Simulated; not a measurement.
# FeCl2, a composed functional: a self-consistent calculation at fixed positions

Program: an electronic-structure code (development build), plane waves with its own PAW datasets. The cell is a known structure type with other elements put in, then strained and with its atoms displaced. It was generated, and needn't be a real material.

## Input

Lengths are in Å, energies in eV and positions fractional. Keys for the starting density, mixing and convergence are left out.

```yaml
crystal:
  lattice:
    - [3.484402, 0.04317, 0.072183]
    - [-1.612183, 0.857122, 5.902129]
    - [-1.779587, -3.165498, 0.053916]
  atoms:
    - { symbol: Fe, position: [0.992583, 0.006621, 0.980177] }
    - { symbol: Cl, position: [0.151164, 0.766454, 0.585255] }
    - { symbol: Cl, position: [0.805808, 0.232846, 0.438135] }
kpoints:
  mp_grid: { grid: [6, 3, 6], shift: [0.5, 0.5, 0.0] }
magnetization:
  spin_polarized: false
scf:
  occupations: { method: fermi_dirac }
  lower_state_search: "off"
hamiltonian:
  pseudopotentials: { kind: paw }
  xc: { exchange: slater, correlation: pbe }
basis:
  ecutwfc: 420
```

## Result

- Free energy: -6444.1183 eV per cell, -2148.0394 eV per atom (its zero depends on the PAW datasets)
- Energy extrapolated to zero smearing: -6444.0156 eV per cell
- Valence electrons: 30
- k-points at the start of the run: 54
- Spin: not polarised

Electrons near each atom are the smooth valence density's integral over a sphere (radii in Å: Fe 1.40, Cl 1.28). The spheres may overlap, only waves up to 11 Å⁻¹ are summed, and the values aren't ionic charges.

| Atom | Electrons |
|---|---|
| Fe 1 | 15.37 |
| Cl 2 | 6.08 |
| Cl 3 | 6.11 |

Long-wave Fourier components of the smooth valence density, as the integral over the cell of the density times exp(-iG·r), in electrons:

| h k l | d, Å | Re | Im |
|---|---|---|---|
| 0 1 0 | 5.957 | 15.7 | -0.59 |
| 0 0 1 | 3.123 | 5.08 | 1.95 |
| 1 0 -1 | 3.038 | 5.90 | -2.09 |
| 0 2 0 | 2.978 | 4.72 | -0.99 |
| 1 -1 0 | 2.939 | 5.76 | 0.26 |
| 1 0 0 | 2.910 | 14.1 | 0.92 |
| 0 1 -1 | 2.910 | 13.2 | -1.69 |
| 1 -1 -1 | 2.903 | 14.2 | 0.24 |
| 0 1 1 | 2.641 | 7.48 | 1.11 |
| 1 1 -1 | 2.545 | 6.79 | -1.99 |
| 1 -2 0 | 2.427 | 6.83 | 0.89 |
| 1 1 0 | 2.379 | 13.8 | 0.60 |
| 1 -2 -1 | 2.323 | 13.3 | 0.81 |
| 0 2 -1 | 2.294 | 13.1 | -1.67 |

This state isn't known to be the ground state. Spin polarisation was switched off, and a magnetic state may lie much lower.
